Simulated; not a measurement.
# Al4S16P4, a composed functional: a self-consistent calculation at fixed positions

Program: an electronic-structure code (development build), plane waves with its own PAW datasets. The cell is a crystal's, with a point defect. It was generated, and needn't be a real material.

## Input

Lengths are in Å, energies in eV and positions fractional. Keys for the starting density, mixing and convergence are left out.

```yaml
crystal:
  lattice:
    - [10.960884, 0.060818, -0.04024]
    - [0.030734, 5.581874, 0.026498]
    - [-0.032458, 0.042293, 9.075729]
  atoms:
    - { symbol: Al, position: [0.253026, 0.001011, 0.507898] }
    - { symbol: Al, position: [0.751589, 0.005656, 0.500657] }
    - { symbol: S, position: [0.092112, 0.257868, 0.127172] }
    - { symbol: S, position: [0.60057, 0.256317, 0.130437] }
    - { symbol: S, position: [0.399459, 0.73693, 0.127079] }
    - { symbol: S, position: [0.899583, 0.737129, 0.1179] }
    - { symbol: S, position: [0.10113, 0.740361, 0.870219] }
    - { symbol: S, position: [0.608632, 0.751326, 0.880538] }
    - { symbol: S, position: [0.393651, 0.259764, 0.875794] }
    - { symbol: S, position: [0.900876, 0.262499, 0.883652] }
    - { symbol: S, position: [0.002437, 0.987276, 0.999182] }
    - { symbol: Al, position: [0.500406, 0.987026, 0.008109] }
    - { symbol: S, position: [0.368519, 0.789498, 0.623141] }
    - { symbol: S, position: [0.864524, 0.795992, 0.633409] }
    - { symbol: S, position: [0.127413, 0.19381, 0.633984] }
    - { symbol: S, position: [0.632543, 0.189981, 0.631641] }
    - { symbol: S, position: [0.370207, 0.196238, 0.372856] }
    - { symbol: Al, position: [0.86632, 0.195379, 0.367985] }
    - { symbol: S, position: [0.131462, 0.803456, 0.37404] }
    - { symbol: S, position: [0.631867, 0.804477, 0.360927] }
    - { symbol: P, position: [0.001394, 0.504911, 0.006038] }
    - { symbol: P, position: [0.502133, 0.490677, 0.992396] }
    - { symbol: P, position: [0.99704, 0.013449, 0.501594] }
    - { symbol: P, position: [0.502336, 0.014442, 0.503849] }
kpoints:
  mp_grid: { grid: [2, 3, 2], shift: [0.0, 0.5, 0.0] }
magnetization:
  spin_polarized: false
scf:
  occupations: { method: fermi_dirac }
  lower_state_search: "off"
hamiltonian:
  pseudopotentials: { kind: paw }
  xc: { exchange: r2scan, correlation: pbe }
basis:
  ecutwfc: 500
```

## Result

- Free energy: -19692.1809 eV per cell, -820.5075 eV per atom (its zero depends on the PAW datasets)
- Energy extrapolated to zero smearing: -19692.0640 eV per cell
- Valence electrons: 128
- k-points at the start of the run: 8
- Spin: not polarised

Electrons near each atom are the smooth valence density's integral over a sphere (radii in Å: Al 1.40, S 1.32, P 1.39). The spheres may overlap, only waves up to 11 Å⁻¹ are summed, and the values aren't ionic charges.

| Atom | Electrons |
|---|---|
| Al 1 | 3.54 |
| Al 2 | 3.47 |
| S 3 | 5.58 |
| S 4 | 5.53 |
| S 5 | 5.52 |
| S 6 | 5.64 |
| S 7 | 5.47 |
| S 8 | 5.52 |
| S 9 | 5.52 |
| S 10 | 5.50 |
| S 11 | 5.81 |
| Al 12 | 3.04 |
| S 13 | 5.52 |
| S 14 | 5.45 |
| S 15 | 5.55 |
| S 16 | 5.57 |
| S 17 | 5.54 |
| Al 18 | 2.40 |
| S 19 | 5.47 |
| S 20 | 5.40 |
| P 21 | 5.69 |
| P 22 | 5.29 |
| P 23 | 5.04 |
| P 24 | 5.01 |

Long-wave Fourier components of the smooth valence density, as the integral over the cell of the density times exp(-iG·r), in electrons:

| h k l | d, Å | Re | Im |
|---|---|---|---|
| 1 0 0 | 10.960 | 1.26 | -1.60 |
| 0 0 1 | 9.075 | 6.06 | 2.05 |
| 1 0 -1 | 7.015 | 5.81 | 0.04 |
| 1 0 1 | 6.965 | 3.49 | 4.02 |
| 0 1 0 | 5.581 | 19.0 | 2.81 |
| 2 0 0 | 5.480 | 24.9 | -3.04 |
| 1 1 0 | 4.996 | -0.13 | 1.85 |
| 1 -1 0 | 4.952 | 3.69 | -2.09 |
| 0 1 1 | 4.774 | -16.7 | -0.27 |
| 0 1 -1 | 4.734 | -19.9 | -1.72 |
| 2 0 -1 | 4.706 | 19.4 | 2.71 |
| 2 0 1 | 4.676 | 15.3 | 0.69 |
| 0 0 2 | 4.538 | 18.8 | -3.15 |
| 1 1 1 | 4.386 | 3.37 | 0.54 |

This state isn't known to be the ground state.
